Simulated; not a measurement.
# N2Nd2, r2SCAN with spin-orbit coupling: a self-consistent calculation at fixed positions

Program: an electronic-structure code (development build), plane waves with its own PAW datasets. The cell is strained, with displaced atoms. It was generated, and needn't be a real material.

## Input

Lengths are in Å, energies in eV and positions fractional. Keys for the starting density, mixing and convergence are left out.

```yaml
crystal:
  lattice:
    - [-2.558317, 0.000344, 2.55585]
    - [2.55938, 0.000672, 2.556912]
    - [0.000328, 5.115234, 0.001016]
  atoms:
    - { symbol: "N", position: [0.004143, 0.997525, 0.008236] }
    - { symbol: "N", position: [0.500646, 0.499972, 0.49054] }
    - { symbol: Nd, position: [0.984826, 0.994354, 0.508822], spin: 3, spin_axis: [-0.2229, 0.63564, 0.73911] }
    - { symbol: Nd, position: [0.509932, 0.495872, 0.992236], spin: 3, spin_axis: [-0.2229, 0.63564, 0.73911] }
kpoints:
  mp_grid: { grid: [5, 5, 4], shift: [0.5, 0.5, 0.0] }
magnetization:
  noncollinear: true
  spin_orbit: true
scf:
  occupations: { method: fermi_dirac }
hamiltonian:
  pseudopotentials: { kind: paw_fr }
  xc: r2scan
basis:
  ecutwfc: 500
```

## Result

- Free energy: -15434.7566 eV per cell, -3858.6892 eV per atom (its zero depends on the PAW datasets)
- Energy extrapolated to zero smearing: -15434.7513 eV per cell
- Valence electrons: 38
- k-points at the start of the run: 100
- Spin: spinor wavefunctions
- Total spin moment of the cell: about (-1.3, 3.8, 4.4) μB

Electrons near each atom are the smooth valence density's integral over a sphere (radii in Å: N 1.02, Nd 1.40). The spheres may overlap, only waves up to 11 Å⁻¹ are summed, and the values aren't ionic charges. The spin moments are the program's own, under a smooth weight round each atom that overlaps its neighbours', so an atom can show some of a neighbour's spin and they needn't add up to the total.

| Atom | Electrons | Spin moment (x, y, z), μB |
|---|---|---|
| N 1 | 4.81 | 0.01, -0.04, -0.05 |
| N 2 | 4.81 | 0.01, -0.04, -0.05 |
| Nd 3 | 11.56 | -0.63, 1.80, 2.09 |
| Nd 4 | 11.56 | -0.63, 1.80, 2.09 |

Long-wave Fourier components of the smooth valence density, as its integral over the cell times exp(-iG·r), in electrons:

| h k l | d, Å | Re | Im |
|---|---|---|---|
| 0 0 1 | 5.115 | 0.01 | 0.56 |
| 0 1 0 | 3.618 | 0.00 | 0.14 |
| 1 0 0 | 3.616 | -0.02 | 1.18 |
| 0 1 1 | 2.954 | -5.87 | -0.27 |
| 0 1 -1 | 2.953 | -5.87 | -0.41 |
| 1 0 1 | 2.953 | -5.89 | -0.25 |
| 1 0 -1 | 2.953 | -5.77 | -0.39 |
| 1 -1 0 | 2.559 | 16.6 | -0.29 |
| 0 0 2 | 2.558 | 16.5 | -0.02 |
| 1 1 0 | 2.556 | 16.5 | 0.44 |
| 1 -1 -1 | 2.289 | -0.01 | -0.92 |
| 1 -1 1 | 2.288 | -0.01 | -0.53 |
| 1 1 1 | 2.287 | 0.01 | -0.53 |
| 1 1 -1 | 2.286 | 0.06 | -0.91 |

This state isn't known to be the ground state. An open f shell has many self-consistent states, and a run often ends in a higher one.
